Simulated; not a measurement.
# ScRh, a composed functional: a self-consistent calculation at fixed positions

Program: an electronic-structure code (development build), plane waves with its own PAW datasets. The cell matches entry 2310892 of the Crystallography Open Database, at 0.997 times its volume per atom.

## Input

Lengths are in Å, energies in eV and positions fractional. Keys for the starting density, mixing and convergence are left out.

```yaml
crystal:
  lattice:
    - [3.20079048, 0.0, 0.0]
    - [0.0, 3.20079048, 0.0]
    - [0.0, 0.0, 3.20079048]
  atoms:
    - { symbol: Sc, position: [0.5, 0.5, 0.5] }
    - { symbol: Rh, position: [0.0, 0.0, 0.0], spin: 1.0 }
kpoints:
  mp_grid: { grid: [3, 3, 3], shift: [0, 0, 0] }
magnetization:
  spin_polarized: true
scf:
  occupations: { method: fermi_dirac }
hamiltonian:
  pseudopotentials: { kind: paw }
  xc:
    exchange: pbe
    correlation: pbe
    exx: { coeff: 0.488, omega: 0.156 }
basis:
  ecutwfc: 420
```

## Result

The hybrid ran on the mesh above. Its free energy and density were then corrected to a 6×6×6 mesh, by adding the change that a PBE run showed between the two meshes.

- Free energy: -8545.8451 eV per cell, -4272.9225 eV per atom (its zero depends on the PAW datasets)
- Valence electrons: 28
- k-points at the start of the run: 4
- Spin: collinear, with every site's spin moment under 0.01 μB

Electrons near each atom are the smooth valence density's integral over a sphere (radii in Å: Sc 1.40, Rh 1.40). The spheres may overlap, only waves up to 11 Å⁻¹ are summed, and the values aren't ionic charges.

| Atom | Electrons |
|---|---|
| Sc 1 | 9.61 |
| Rh 2 | 16.43 |

Long-wave Fourier components of the smooth valence density, as its integral over the cell times exp(-iG·r), in electrons:

| h k l | d, Å | Re | Im |
|---|---|---|---|
| 0 0 1 | 3.201 | 4.79 | 0.00 |
| 0 1 0 | 3.201 | 4.79 | 0.00 |
| 1 0 0 | 3.201 | 4.79 | 0.00 |
| 0 1 1 | 2.263 | 12.6 | 0.00 |
| 0 1 -1 | 2.263 | 12.6 | 0.00 |
| 1 0 1 | 2.263 | 12.6 | 0.00 |
| 1 0 -1 | 2.263 | 12.6 | 0.00 |
| 1 1 0 | 2.263 | 12.6 | 0.00 |
| 1 -1 0 | 2.263 | 12.6 | 0.00 |
| 1 1 1 | 1.848 | 2.18 | 0.00 |
| 1 1 -1 | 1.848 | 2.18 | 0.00 |
| 1 -1 1 | 1.848 | 2.18 | 0.00 |
| 1 -1 -1 | 1.848 | 2.18 | 0.00 |
| 0 0 2 | 1.600 | 7.10 | 0.00 |

This state isn't known to be the ground state.
